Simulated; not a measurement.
# ZnN2C4O4, PBE: a self-consistent calculation at fixed positions

Program: an electronic-structure code (development build), plane waves with its own PAW datasets. The system is an isolated atom, molecule or cluster in a periodic box.

## Input

Lengths are in Å, energies in eV and positions fractional. Keys for the starting density, mixing and convergence are left out.

```yaml
crystal:
  lattice:
    - [18.166154, 0.0, 0.0]
    - [0.0, 18.166154, 0.0]
    - [0.0, 0.0, 18.166154]
  atoms:
    - { symbol: Zn, position: [0.5, 0.5, 0.5] }
    - { symbol: "N", position: [0.5878611, 0.5, 0.5] }
    - { symbol: "N", position: [0.5, 0.5878611, 0.5] }
    - { symbol: C, position: [0.386692961, 0.5, 0.5] }
    - { symbol: O, position: [0.323388422, 0.5, 0.5] }
    - { symbol: C, position: [0.5, 0.386692961, 0.5] }
    - { symbol: O, position: [0.5, 0.323388422, 0.5] }
    - { symbol: C, position: [0.5, 0.5, 0.613307039] }
    - { symbol: O, position: [0.5, 0.5, 0.676611578] }
    - { symbol: C, position: [0.5, 0.5, 0.386692961] }
    - { symbol: O, position: [0.5, 0.5, 0.323388422] }
kpoints:
  mp_grid: { grid: [1, 1, 1], shift: [0.0, 0.0, 0.0] }
magnetization:
  spin_polarized: false
scf:
  occupations: { method: gaussian, width: 0.0287 }
  lower_state_search: "off"
hamiltonian:
  pseudopotentials: { kind: paw }
  xc: pbe
basis:
  ecutwfc: 420
```

## Result

- Free energy: -7339.4336 eV per cell, -667.2212 eV per atom (its zero depends on the PAW datasets)
- Energy extrapolated to zero smearing: -7339.4198 eV per cell
- Valence electrons: 62
- k-points at the start of the run: 1
- Spin: not polarised

Electrons near each atom are the smooth valence density's integral over a sphere (radii in Å: Zn 1.40, N 1.02, C 1.06, O 0.95). The spheres may overlap, only waves up to 11 Å⁻¹ are summed, and the values aren't ionic charges.

| Atom | Electrons |
|---|---|
| Zn 1 | 13.85 |
| N 2 | 4.63 |
| N 3 | 4.63 |
| C 4 | 4.71 |
| O 5 | 5.94 |
| C 6 | 4.71 |
| O 7 | 5.94 |
| C 8 | 4.75 |
| O 9 | 5.95 |
| C 10 | 4.75 |
| O 11 | 5.95 |

Long-wave Fourier components of the smooth valence density, as its integral over the cell times exp(-iG·r), in electrons:

| h k l | d, Å | Re | Im |
|---|---|---|---|
| 0 0 1 | 18.166 | -52.7 | 0.00 |
| 0 1 0 | 18.166 | -56.2 | -5.06 |
| 1 0 0 | 18.166 | -56.2 | -5.06 |
| 0 1 1 | 12.845 | 47.0 | 5.00 |
| 0 1 -1 | 12.845 | 47.0 | 5.00 |
| 1 0 1 | 12.845 | 47.0 | 5.00 |
| 1 0 -1 | 12.845 | 47.0 | 5.00 |
| 1 1 0 | 12.845 | 50.5 | 10.0 |
| 1 -1 0 | 12.845 | 50.6 | 0.00 |
| 1 1 1 | 10.488 | -41.5 | -9.89 |
| 1 1 -1 | 10.488 | -41.5 | -9.89 |
| 1 -1 1 | 10.488 | -41.6 | 0.00 |
| 1 -1 -1 | 10.488 | -41.6 | 0.00 |
| 0 0 2 | 9.083 | 34.0 | 0.00 |

This state isn't known to be the ground state.
